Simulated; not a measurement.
# Cr2Fe4O8, r2SCAN: a self-consistent calculation at fixed positions

Program: an electronic-structure code (development build), plane waves with its own PAW datasets. The cell is a known structure type with other elements put in, at an estimated volume. It was generated, and needn't be a real material.

## Input

Lengths are in Å, energies in eV and positions fractional. Keys for the starting density, mixing and convergence are left out.

```yaml
crystal:
  lattice:
    - [0.0, 4.07297998, 4.07297998]
    - [4.07297998, 0.0, 4.07297998]
    - [4.07297998, 4.07297998, 0.0]
  atoms:
    - { symbol: Cr, position: [0.125, 0.125, 0.125] }
    - { symbol: Cr, position: [0.875, 0.875, 0.875] }
    - { symbol: Fe, position: [0.5, 0.5, 0.5] }
    - { symbol: Fe, position: [0.0, 0.5, 0.5] }
    - { symbol: Fe, position: [0.5, 0.5, 0.0] }
    - { symbol: Fe, position: [0.5, 0.0, 0.5] }
    - { symbol: O, position: [0.2617, 0.2617, 0.2617] }
    - { symbol: O, position: [0.2851, 0.7383, 0.7383] }
    - { symbol: O, position: [0.2617, 0.2617, 0.7149] }
    - { symbol: O, position: [0.7383, 0.2851, 0.7383] }
    - { symbol: O, position: [0.7149, 0.2617, 0.2617] }
    - { symbol: O, position: [0.7383, 0.7383, 0.7383] }
    - { symbol: O, position: [0.2617, 0.7149, 0.2617] }
    - { symbol: O, position: [0.7383, 0.7383, 0.2851] }
kpoints:
  mp_grid: { grid: [4, 4, 4], shift: [0.0, 0.0, 0.0] }
magnetization:
  spin_polarized: false
scf:
  occupations: { method: fermi_dirac, width: 0.0286 }
  lower_state_search: "off"
hamiltonian:
  pseudopotentials: { kind: paw }
  xc: r2scan
basis:
  ecutwfc: 500
```

## Result

- Free energy: -29253.7187 eV per cell, -2089.5513 eV per atom (its zero depends on the PAW datasets)
- Energy extrapolated to zero smearing: -29253.6922 eV per cell
- Valence electrons: 140
- k-points at the start of the run: 8
- Spin: not polarised

Electrons near each atom are the smooth valence density's integral over a sphere (radii in Å: Cr 1.40, Fe 1.40, O 0.95). The spheres may overlap, only waves up to 11 Å⁻¹ are summed, and the values aren't ionic charges.

| Atom | Electrons |
|---|---|
| Cr 1 | 13.90 |
| Cr 2 | 13.90 |
| Fe 3 | 16.73 |
| Fe 4 | 16.73 |
| Fe 5 | 16.73 |
| Fe 6 | 16.73 |
| O 7 | 5.79 |
| O 8 | 5.79 |
| O 9 | 5.79 |
| O 10 | 5.79 |
| O 11 | 5.79 |
| O 12 | 5.79 |
| O 13 | 5.79 |
| O 14 | 5.79 |

Long-wave Fourier components of the smooth valence density, as its integral over the cell times exp(-iG·r), in electrons:

| h k l | d, Å | Re | Im |
|---|---|---|---|
| 0 0 1 | 4.703 | -15.8 | 0.00 |
| 0 1 0 | 4.703 | -15.8 | 0.00 |
| 1 0 0 | 4.703 | -15.8 | 0.00 |
| 1 1 1 | 4.703 | 15.8 | 0.00 |
| 1 2 1 | 2.880 | -18.8 | 0.00 |
| 2 1 1 | 2.880 | -18.8 | 0.00 |
| 0 1 -1 | 2.880 | 18.8 | 0.00 |
| 1 0 -1 | 2.880 | 18.8 | 0.00 |
| 1 1 2 | 2.880 | -18.8 | 0.00 |
| 1 -1 0 | 2.880 | 18.8 | 0.00 |
| 0 1 2 | 2.456 | -30.4 | 0.00 |
| 0 2 1 | 2.456 | -30.4 | 0.00 |
| 1 0 2 | 2.456 | -30.4 | 0.00 |
| 1 1 -1 | 2.456 | 30.4 | 0.00 |

This state isn't known to be the ground state.
